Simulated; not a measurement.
# In4Sr2Se8, a composed functional: a self-consistent calculation at fixed positions

Program: an electronic-structure code (development build), plane waves with its own PAW datasets. The cell is a known structure type with other elements put in, at an estimated volume. It was generated, and needn't be a real material.

## Input

Lengths are in Å, energies in eV and positions fractional. Keys for the starting density, mixing and convergence are left out.

```yaml
crystal:
  lattice:
    - [3.189642, 5.49953, 0.0]
    - [3.189642, -5.49953, 0.0]
    - [0.0, 0.0, -11.011363]
  atoms:
    - { symbol: In, position: [0.2319, 0.7633, 0.0] }
    - { symbol: In, position: [0.7681, 0.2367, 0.0] }
    - { symbol: In, position: [0.7633, 0.2319, 0.5] }
    - { symbol: In, position: [0.2367, 0.7681, 0.5] }
    - { symbol: Sr, position: [0.5, 0.5, 0.75] }
    - { symbol: Sr, position: [0.5, 0.5, 0.25] }
    - { symbol: Se, position: [0.6577, 0.7945, 0.0] }
    - { symbol: Se, position: [0.3423, 0.2055, 0.0] }
    - { symbol: Se, position: [0.7945, 0.6577, 0.5] }
    - { symbol: Se, position: [0.2055, 0.3423, 0.5] }
    - { symbol: Se, position: [0.5, 0.0, 0.6836] }
    - { symbol: Se, position: [0.0, 0.5, 0.8164] }
    - { symbol: Se, position: [0.5, 0.0, 0.3164] }
    - { symbol: Se, position: [0.0, 0.5, 0.1836] }
kpoints:
  mp_grid: { grid: [3, 3, 2], shift: [0.0, 0.0, 0.5] }
magnetization:
  spin_polarized: false
scf:
  occupations: { method: fermi_dirac }
  lower_state_search: "off"
hamiltonian:
  pseudopotentials: { kind: paw }
  xc: { exchange: { rpw86: 0.35, rpbe: 0.65 }, correlation: pbe }
basis:
  ecutwfc: 420
```

## Result

- Free energy: -73494.9369 eV per cell, -5249.6383 eV per atom (its zero depends on the PAW datasets)
- Energy extrapolated to zero smearing: -73494.9368 eV per cell
- Valence electrons: 200
- k-points at the start of the run: 4
- Spin: not polarised

Electrons near each atom are the smooth valence density's integral over a sphere (radii in Å: In 1.40, Sr 1.40, Se 1.40). The spheres may overlap, only waves up to 11 Å⁻¹ are summed, and the values aren't ionic charges.

| Atom | Electrons |
|---|---|
| In 1 | 11.60 |
| In 2 | 11.60 |
| In 3 | 11.60 |
| In 4 | 11.60 |
| Sr 5 | 8.00 |
| Sr 6 | 8.00 |
| Se 7 | 15.10 |
| Se 8 | 15.10 |
| Se 9 | 15.10 |
| Se 10 | 15.10 |
| Se 11 | 15.09 |
| Se 12 | 15.09 |
| Se 13 | 15.09 |
| Se 14 | 15.09 |

Long-wave Fourier components of the smooth valence density, as its integral over the cell times exp(-iG·r), in electrons:

| h k l | d, Å | Re | Im |
|---|---|---|---|
| 0 1 0 | 5.518 | -18.4 | 0.00 |
| 1 0 0 | 5.518 | -18.4 | 0.00 |
| 0 0 2 | 5.506 | 46.3 | 0.00 |
| 1 -1 0 | 5.500 | -46.5 | 0.00 |
| 0 1 1 | 4.934 | -0.25 | 0.00 |
| 0 1 -1 | 4.934 | -0.25 | 0.00 |
| 1 0 1 | 4.934 | 0.25 | 0.00 |
| 1 0 -1 | 4.934 | 0.25 | 0.00 |
| 0 1 2 | 3.898 | 8.62 | 0.00 |
| 0 1 -2 | 3.898 | 8.62 | 0.00 |
| 1 0 2 | 3.898 | 8.62 | 0.00 |
| 1 0 -2 | 3.898 | 8.62 | 0.00 |
| 1 -1 2 | 3.891 | 19.1 | 0.00 |
| 1 -1 -2 | 3.891 | 19.1 | 0.00 |

This state isn't known to be the ground state.
